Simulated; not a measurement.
# S6Ba2Ag2Er2, a composed functional: a self-consistent calculation at fixed positions

Program: an electronic-structure code (development build), plane waves with its own PAW datasets. The cell is a slab in vacuum. It was generated, and needn't be a real material.

## Input

Lengths are in Å, energies in eV and positions fractional. Keys for the starting density, mixing and convergence are left out.

```yaml
crystal:
  lattice:
    - [8.668178, 0.0, 0.0]
    - [1.76852, 8.343105, 0.0]
    - [0.0, 0.0, 15.919286]
  atoms:
    - { symbol: S, position: [0.892564, 0.516203, 0.231229] }
    - { symbol: S, position: [0.356358, 0.704833, 0.025873] }
    - { symbol: S, position: [0.568971, 0.299738, 0.181403] }
    - { symbol: S, position: [0.954583, 0.003808, 0.100936] }
    - { symbol: S, position: [0.563382, 0.879396, 0.180729] }
    - { symbol: S, position: [0.328419, 0.12098, 0.021327] }
    - { symbol: Ba, position: [0.201914, 0.437495, 0.138759] }
    - { symbol: Ba, position: [0.699026, 0.557446, 0.0624] }
    - { symbol: Ag, position: [0.914576, 0.809669, 0.230194] }
    - { symbol: Ag, position: [0.870974, 0.232405, 0.225182] }
    - { symbol: Er, position: [0.257356, 0.918848, 0.144578] }
    - { symbol: Er, position: [0.644442, 0.094431, 0.053087] }
kpoints:
  mp_grid: { grid: [2, 2, 1], shift: [0.0, 0.5, 0.0] }
magnetization:
  spin_polarized: false
scf:
  occupations: { method: fermi_dirac }
  lower_state_search: "off"
hamiltonian:
  pseudopotentials: { kind: paw }
  xc:
    exchange: { pbe: { weight: 1.0, kappa: 1.019, mu: 0.2167 } }
    correlation: pbe
basis:
  ecutwfc: 420
```

## Result

- Free energy: -56687.2385 eV per cell, -4723.9365 eV per atom (its zero depends on the PAW datasets)
- Energy extrapolated to zero smearing: -56686.6060 eV per cell
- Valence electrons: 138
- k-points at the start of the run: 2
- Spin: not polarised

Electrons near each atom are the smooth valence density's integral over a sphere (radii in Å: S 1.32, Ba 1.40, Ag 1.40, Er 1.40). The spheres may overlap, only waves up to 11 Å⁻¹ are summed, and the values aren't ionic charges.

| Atom | Electrons |
|---|---|
| S 1 | 5.29 |
| S 2 | 5.21 |
| S 3 | 5.23 |
| S 4 | 5.25 |
| S 5 | 5.19 |
| S 6 | 5.21 |
| Ba 7 | 7.34 |
| Ba 8 | 7.34 |
| Ag 9 | 17.86 |
| Ag 10 | 17.92 |
| Er 11 | 19.98 |
| Er 12 | 19.94 |

Long-wave Fourier components of the smooth valence density, as the integral over the cell of the density times exp(-iG·r), in electrons:

| h k l | d, Å | Re | Im |
|---|---|---|---|
| 0 0 1 | 15.919 | 75.6 | -93.7 |
| 1 0 0 | 8.480 | 7.13 | 17.7 |
| 0 1 0 | 8.343 | 32.6 | -2.28 |
| 0 0 2 | 7.960 | -19.1 | -74.2 |
| 1 0 1 | 7.484 | 0.54 | -18.5 |
| 1 0 -1 | 7.484 | -30.1 | 22.1 |
| 0 1 1 | 7.390 | 24.4 | -22.8 |
| 0 1 -1 | 7.390 | 22.0 | 15.3 |
| 1 1 0 | 6.680 | 12.4 | 3.68 |
| 1 1 1 | 6.160 | 5.42 | -7.84 |
| 1 1 -1 | 6.160 | 5.48 | 13.8 |
| 1 0 2 | 5.803 | -39.9 | -7.67 |
| 1 0 -2 | 5.803 | -35.5 | -15.0 |
| 0 1 2 | 5.759 | 4.27 | -28.7 |

This state isn't known to be the ground state. Spin polarisation was switched off, and a magnetic state may lie much lower.
